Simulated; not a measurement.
# AmP, r2SCAN: a self-consistent calculation at fixed positions

Program: an electronic-structure code (development build), plane waves with its own PAW datasets. The cell is a known structure type with other elements put in, at an estimated volume. It was generated, and needn't be a real material.

## Input

Lengths are in Å, energies in eV and positions fractional. Keys for the starting density, mixing and convergence are left out.

```yaml
crystal:
  lattice:
    - [0.0, 2.9038801, 2.9038801]
    - [2.9038801, 0.0, 2.9038801]
    - [2.9038801, 2.9038801, 0.0]
  atoms:
    - { symbol: Am, position: [0.5, 0.5, 0.5] }
    - { symbol: P, position: [0.0, 0.0, 0.0] }
kpoints:
  mp_grid: { grid: [5, 5, 5], shift: [0.0, 0.0, 0.0] }
magnetization:
  spin_polarized: false
scf:
  occupations: { method: cold, width: 0.157 }
hamiltonian:
  pseudopotentials: { kind: paw }
  xc: r2scan
basis:
  ecutwfc: 500
```

## Result

- Free energy: -16378.3853 eV per cell, -8189.1927 eV per atom (its zero depends on the PAW datasets)
- Energy extrapolated to zero smearing: -16378.3853 eV per cell
- Valence electrons: 22
- k-points at the start of the run: 63 (the crystal's symmetry wasn't imposed)
- Spin: not polarised

Electrons near each atom are the smooth valence density's integral over a sphere (radii in Å: Am 1.40, P 1.39). The spheres may overlap, only waves up to 11 Å⁻¹ are summed, and the values aren't ionic charges.

| Atom | Electrons |
|---|---|
| Am 1 | 14.25 |
| P 2 | 4.62 |

Long-wave Fourier components of the smooth valence density, as the integral over the cell of the density times exp(-iG·r), in electrons:

| h k l | d, Å | Re | Im |
|---|---|---|---|
| 0 0 1 | 3.353 | -7.28 | 0.00 |
| 0 1 0 | 3.353 | -7.28 | 0.00 |
| 1 0 0 | 3.353 | -7.28 | 0.00 |
| 1 1 1 | 3.353 | -7.28 | 0.00 |
| 0 1 1 | 2.904 | 9.93 | 0.00 |
| 1 0 1 | 2.904 | 9.93 | 0.00 |
| 1 1 0 | 2.904 | 9.93 | 0.00 |
| 0 1 -1 | 2.053 | 5.17 | 0.00 |
| 1 0 -1 | 2.053 | 5.17 | 0.00 |
| 1 1 2 | 2.053 | 5.17 | 0.00 |
| 1 2 1 | 2.053 | 5.17 | 0.00 |
| 1 -1 0 | 2.053 | 5.17 | 0.00 |
| 2 1 1 | 2.053 | 5.17 | 0.00 |
| 0 1 2 | 1.751 | -3.45 | 0.00 |

A later search on this cell and these settings reached a state 2.9 meV per atom lower, so the state above isn't the ground state.
